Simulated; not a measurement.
# NiSbDy, PBE +U: a self-consistent calculation at fixed positions

Program: an electronic-structure code (development build), plane waves with its own PAW datasets. The cell matches entry 1524279 of the Crystallography Open Database, at 1.048 times its volume per atom.

## Input

Lengths are in Å, energies in eV and positions fractional. Keys for the starting density, mixing and convergence are left out.

```yaml
crystal:
  lattice:
    - [0.0, 3.20395223, 3.20395223]
    - [3.20395223, 0.0, 3.20395223]
    - [3.20395223, 3.20395223, 0.0]
  atoms:
    - { symbol: Ni, position: [0.25, 0.25, 0.25], spin: 2.0 }
    - { symbol: Sb, position: [0.0, 0.0, 0.0] }
    - { symbol: Dy, position: [0.5, 0.5, 0.5], spin: 5.0 }
kpoints:
  mp_grid: { grid: [5, 5, 5], shift: [0.0, 0.0, 0.0] }
magnetization:
  spin_polarized: true
scf:
  occupations: { method: fermi_dirac }
hamiltonian:
  pseudopotentials: { kind: paw }
  xc: pbe
  hubbard:
    projectors: all-electron-ortho-atomic
    sites:
      - { species: Dy, l: f, u_eff: 6.4 }
      - { species: Ni, l: d, u_eff: 2.76 }
basis:
  ecutwfc: 420
```

## Result

- Free energy: -22930.2925 eV per cell, -7643.4308 eV per atom (its zero depends on the PAW datasets)
- Energy extrapolated to zero smearing: -22930.2875 eV per cell
- Valence electrons: 53
- k-points at the start of the run: 63 (the crystal's symmetry wasn't imposed)
- Spin: collinear
- Total spin moment of the cell: about 5.0 μB

Electrons near each atom are the smooth valence density's integral over a sphere (radii in Å: Ni 1.38, Sb 1.40, Dy 1.40). The spheres may overlap, only waves up to 11 Å⁻¹ are summed, and the values aren't ionic charges. The spin moments are the program's own, from other spheres that don't overlap.

| Atom | Electrons | Spin moment, μB |
|---|---|---|
| Ni 1 | 17.75 | -0.06 |
| Sb 2 | 13.22 | -0.03 |
| Dy 3 | 17.78 | 5.03 |

Long-wave Fourier components of the smooth valence density, as its integral over the cell times exp(-iG·r), in electrons:

| h k l | d, Å | Re | Im |
|---|---|---|---|
| 0 0 1 | 3.700 | -3.87 | -15.0 |
| 0 1 0 | 3.700 | -3.88 | -15.0 |
| 1 0 0 | 3.700 | -3.87 | -15.0 |
| 1 1 1 | 3.700 | -3.87 | 15.0 |
| 0 1 1 | 3.204 | 8.30 | 0.00 |
| 1 0 1 | 3.204 | 8.30 | 0.00 |
| 1 1 0 | 3.204 | 8.30 | 0.00 |
| 0 1 -1 | 2.265 | 28.1 | 0.00 |
| 1 0 -1 | 2.265 | 28.1 | 0.00 |
| 1 1 2 | 2.265 | 28.1 | 0.00 |
| 1 2 1 | 2.265 | 28.1 | 0.00 |
| 1 -1 0 | 2.265 | 28.1 | 0.00 |
| 2 1 1 | 2.265 | 28.1 | 0.00 |
| 0 1 2 | 1.932 | -2.56 | 10.1 |

This state isn't known to be the ground state. An open f shell has many self-consistent states, and a run often ends in a higher one.
